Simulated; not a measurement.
# H2Se, PBEsol with spin-orbit coupling: a self-consistent calculation at fixed positions

Program: an electronic-structure code (development build), plane waves with its own PAW datasets. The cell is a known structure type with other elements put in, at an estimated volume. It was generated, and needn't be a real material.

## Input

Lengths are in Å, energies in eV and positions fractional. Keys for the starting density, mixing and convergence are left out.

```yaml
crystal:
  lattice:
    - [0.0, 2.985714, 2.985714]
    - [2.985714, 0.0, 2.985714]
    - [2.985714, 2.985714, 0.0]
  atoms:
    - { symbol: H, position: [0.25, 0.25, 0.25] }
    - { symbol: H, position: [0.75, 0.75, 0.75] }
    - { symbol: Se, position: [0.0, 0.0, 0.0] }
kpoints:
  mp_grid: { grid: [5, 5, 5], shift: [0.0, 0.0, 0.0] }
magnetization:
  noncollinear: true
  spin_orbit: true
scf:
  occupations: { method: fermi_dirac }
hamiltonian:
  pseudopotentials: { kind: paw_fr }
  xc: pbesol
basis:
  ecutwfc: 420
```

## Result

- Free energy: -5451.7419 eV per cell, -1817.2473 eV per atom (its zero depends on the PAW datasets)
- Energy extrapolated to zero smearing: -5451.7126 eV per cell
- Valence electrons: 18
- k-points at the start of the run: 10
- Spin: spinor wavefunctions, with every site's spin moment under 0.01 μB

Electrons near each atom are the smooth valence density's integral over a sphere (radii in Å: H 0.66, Se 1.40). The spheres may overlap, only waves up to 11 Å⁻¹ are summed, and the values aren't ionic charges.

| Atom | Electrons |
|---|---|
| H 1 | 0.39 |
| H 2 | 0.39 |
| Se 3 | 14.53 |

Long-wave Fourier components of the smooth valence density, as its integral over the cell times exp(-iG·r), in electrons:

| h k l | d, Å | Re | Im |
|---|---|---|---|
| 0 0 1 | 3.448 | 11.7 | 0.00 |
| 0 1 0 | 3.448 | 11.7 | 0.00 |
| 1 0 0 | 3.448 | 11.7 | 0.00 |
| 1 1 1 | 3.448 | 11.7 | 0.00 |
| 0 1 1 | 2.986 | 9.66 | 0.00 |
| 1 0 1 | 2.986 | 9.66 | 0.00 |
| 1 1 0 | 2.986 | 9.66 | 0.00 |
| 0 1 -1 | 2.111 | 8.80 | 0.00 |
| 1 0 -1 | 2.111 | 8.80 | 0.00 |
| 1 1 2 | 2.111 | 8.80 | 0.00 |
| 1 -1 0 | 2.111 | 8.80 | 0.00 |
| 1 2 1 | 2.111 | 8.80 | 0.00 |
| 2 1 1 | 2.111 | 8.80 | 0.00 |
| 1 1 -1 | 1.800 | 6.98 | 0.00 |

This state isn't known to be the ground state.
